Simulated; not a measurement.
# Ga8Ni7Ir, PBE: a self-consistent calculation at fixed positions

Program: an electronic-structure code (development build), plane waves with its own PAW datasets. The cell is a crystal's, with a point defect. It was generated, and needn't be a real material.

## Input

Lengths are in Å, energies in eV and positions fractional. Keys for the starting density, mixing and convergence are left out.

```yaml
crystal:
  lattice:
    - [-3.083812, 3.095622, 6.232926]
    - [3.1247, -3.130539, 6.270829]
    - [3.102112, 3.110936, 0.001493]
  atoms:
    - { symbol: Ga, position: [0.006999, 0.003018, 0.984459] }
    - { symbol: Ga, position: [0.999985, 0.500471, 0.485928] }
    - { symbol: Ga, position: [0.485229, 0.016032, 0.489964] }
    - { symbol: Ga, position: [0.502278, 0.502179, 0.990025] }
    - { symbol: Ga, position: [0.129719, 0.116638, 0.487563] }
    - { symbol: Ga, position: [0.112531, 0.626207, 0.025803] }
    - { symbol: Ga, position: [0.611914, 0.134231, 0.98308] }
    - { symbol: Ga, position: [0.636353, 0.619171, 0.488905] }
    - { symbol: Ni, position: [0.235388, 0.245226, 0.98237] }
    - { symbol: Ir, position: [0.25342, 0.755415, 0.497536] }
    - { symbol: Ni, position: [0.72952, 0.258526, 0.527028] }
    - { symbol: Ni, position: [0.751404, 0.73828, 0.997265] }
    - { symbol: Ni, position: [0.38006, 0.382139, 0.51915] }
    - { symbol: Ni, position: [0.345921, 0.886476, 0.005837] }
    - { symbol: Ni, position: [0.882585, 0.371875, 0.962828] }
    - { symbol: Ni, position: [0.884997, 0.861035, 0.496648] }
kpoints:
  mp_grid: { grid: [3, 3, 4], shift: [0.5, 0.5, 0.0] }
magnetization:
  spin_polarized: false
scf:
  occupations: { method: fermi_dirac }
  lower_state_search: "off"
hamiltonian:
  pseudopotentials: { kind: paw }
  xc: pbe
basis:
  ecutwfc: 420
```

## Result

- Free energy: -83077.1580 eV per cell, -5192.3224 eV per atom (its zero depends on the PAW datasets)
- Energy extrapolated to zero smearing: -83076.9603 eV per cell
- Valence electrons: 247
- k-points at the start of the run: 19
- Spin: not polarised

Electrons near each atom are the smooth valence density's integral over a sphere (radii in Å: Ga 1.40, Ni 1.38, Ir 1.40). The spheres may overlap, only waves up to 11 Å⁻¹ are summed, and the values aren't ionic charges.

| Atom | Electrons |
|---|---|
| Ga 1 | 11.99 |
| Ga 2 | 12.00 |
| Ga 3 | 11.95 |
| Ga 4 | 11.92 |
| Ga 5 | 12.07 |
| Ga 6 | 12.03 |
| Ga 7 | 11.93 |
| Ga 8 | 12.02 |
| Ni 9 | 17.45 |
| Ir 10 | 15.88 |
| Ni 11 | 17.42 |
| Ni 12 | 17.36 |
| Ni 13 | 17.47 |
| Ni 14 | 17.54 |
| Ni 15 | 17.46 |
| Ni 16 | 17.37 |

Long-wave Fourier components of the smooth valence density, as its integral over the cell times exp(-iG·r), in electrons:

| h k l | d, Å | Re | Im |
|---|---|---|---|
| 0 1 0 | 7.221 | -2.07 | -2.75 |
| 1 0 0 | 7.163 | 2.89 | -2.54 |
| 1 1 0 | 6.252 | -0.78 | -3.60 |
| 1 -1 0 | 4.396 | 3.33 | -15.2 |
| 0 0 1 | 4.393 | 2.18 | 6.99 |
| 1 2 0 | 3.779 | 0.50 | -5.53 |
| 0 1 -1 | 3.756 | -8.42 | 3.09 |
| 2 1 0 | 3.754 | -10.3 | -2.87 |
| 0 1 1 | 3.750 | 12.2 | -1.03 |
| 1 0 1 | 3.750 | 0.65 | -5.25 |
| 1 0 -1 | 3.740 | 9.59 | -3.48 |
| 0 2 0 | 3.611 | -15.3 | 15.5 |
| 1 1 1 | 3.596 | -15.5 | -19.4 |
| 1 1 -1 | 3.593 | -16.7 | -26.6 |

This state isn't known to be the ground state.
